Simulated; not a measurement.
# Lu3SiGa2Be3, r2SCAN with spin-orbit coupling: a self-consistent calculation at fixed positions

Program: an electronic-structure code (development build), plane waves with its own PAW datasets. The cell is a known structure type with other elements put in, at an estimated volume. It was generated, and needn't be a real material.

## Input

Lengths are in Å, energies in eV and positions fractional. Keys for the starting density, mixing and convergence are left out.

```yaml
crystal:
  lattice:
    - [3.283549, 5.687272, 0.0]
    - [-3.283549, 5.687272, 0.0]
    - [0.0, 0.0, 4.007677]
  atoms:
    - { symbol: Lu, position: [0.566, 0.434, 0.5] }
    - { symbol: Lu, position: [0.434, 0.0, 0.5] }
    - { symbol: Lu, position: [0.0, 0.566, 0.5] }
    - { symbol: Si, position: [0.0, 0.0, 0.5] }
    - { symbol: Ga, position: [0.3333, 0.3334, 0.0] }
    - { symbol: Ga, position: [0.6667, 0.6666, 0.0] }
    - { symbol: Be, position: [0.249, 0.751, 0.0] }
    - { symbol: Be, position: [0.751, 0.0, 0.0] }
    - { symbol: Be, position: [0.0, 0.249, 0.0] }
kpoints:
  mp_grid: { grid: [3, 3, 5], shift: [0.0, 0.0, 0.0] }
magnetization:
  noncollinear: true
  spin_orbit: true
scf:
  occupations: { method: gaussian, width: 0.0374 }
hamiltonian:
  pseudopotentials: { kind: paw_fr }
  xc: r2scan
basis:
  ecutwfc: 500
```

## Result

- Free energy: -52653.9319 eV per cell, -5850.4369 eV per atom (its zero depends on the PAW datasets)
- Energy extrapolated to zero smearing: -52653.9281 eV per cell
- Valence electrons: 111
- k-points at the start of the run: 12
- Spin: spinor wavefunctions, with every site's spin moment under 0.01 μB

Electrons near each atom are the smooth valence density's integral over a sphere (radii in Å: Lu 1.40, Si 1.40, Ga 1.40, Be 1.31). The spheres may overlap, only waves up to 11 Å⁻¹ are summed, and the values aren't ionic charges.

| Atom | Electrons |
|---|---|
| Lu 1 | 22.98 |
| Lu 2 | 22.98 |
| Lu 3 | 22.98 |
| Si 4 | 3.32 |
| Ga 5 | 12.49 |
| Ga 6 | 12.49 |
| Be 7 | 1.73 |
| Be 8 | 1.73 |
| Be 9 | 1.73 |

Long-wave Fourier components of the smooth valence density, as its integral over the cell times exp(-iG·r), in electrons:

| h k l | d, Å | Re | Im |
|---|---|---|---|
| 0 1 0 | 5.687 | -25.7 | 0.00 |
| 1 1 0 | 5.687 | -25.7 | 0.00 |
| 1 0 0 | 5.687 | -25.7 | 0.00 |
| 0 0 1 | 4.008 | -37.5 | 0.00 |
| 1 2 0 | 3.284 | -0.87 | -26.5 |
| 1 -1 0 | 3.284 | -0.87 | -26.5 |
| 2 1 0 | 3.284 | -0.87 | 26.5 |
| 0 1 1 | 3.276 | 4.74 | 0.00 |
| 0 1 -1 | 3.276 | 4.74 | 0.00 |
| 1 0 1 | 3.276 | 4.75 | 0.00 |
| 1 0 -1 | 3.276 | 4.75 | 0.00 |
| 1 1 1 | 3.276 | 4.75 | 0.00 |
| 1 1 -1 | 3.276 | 4.75 | 0.00 |
| 0 2 0 | 2.844 | 30.5 | 0.00 |

This state isn't known to be the ground state.
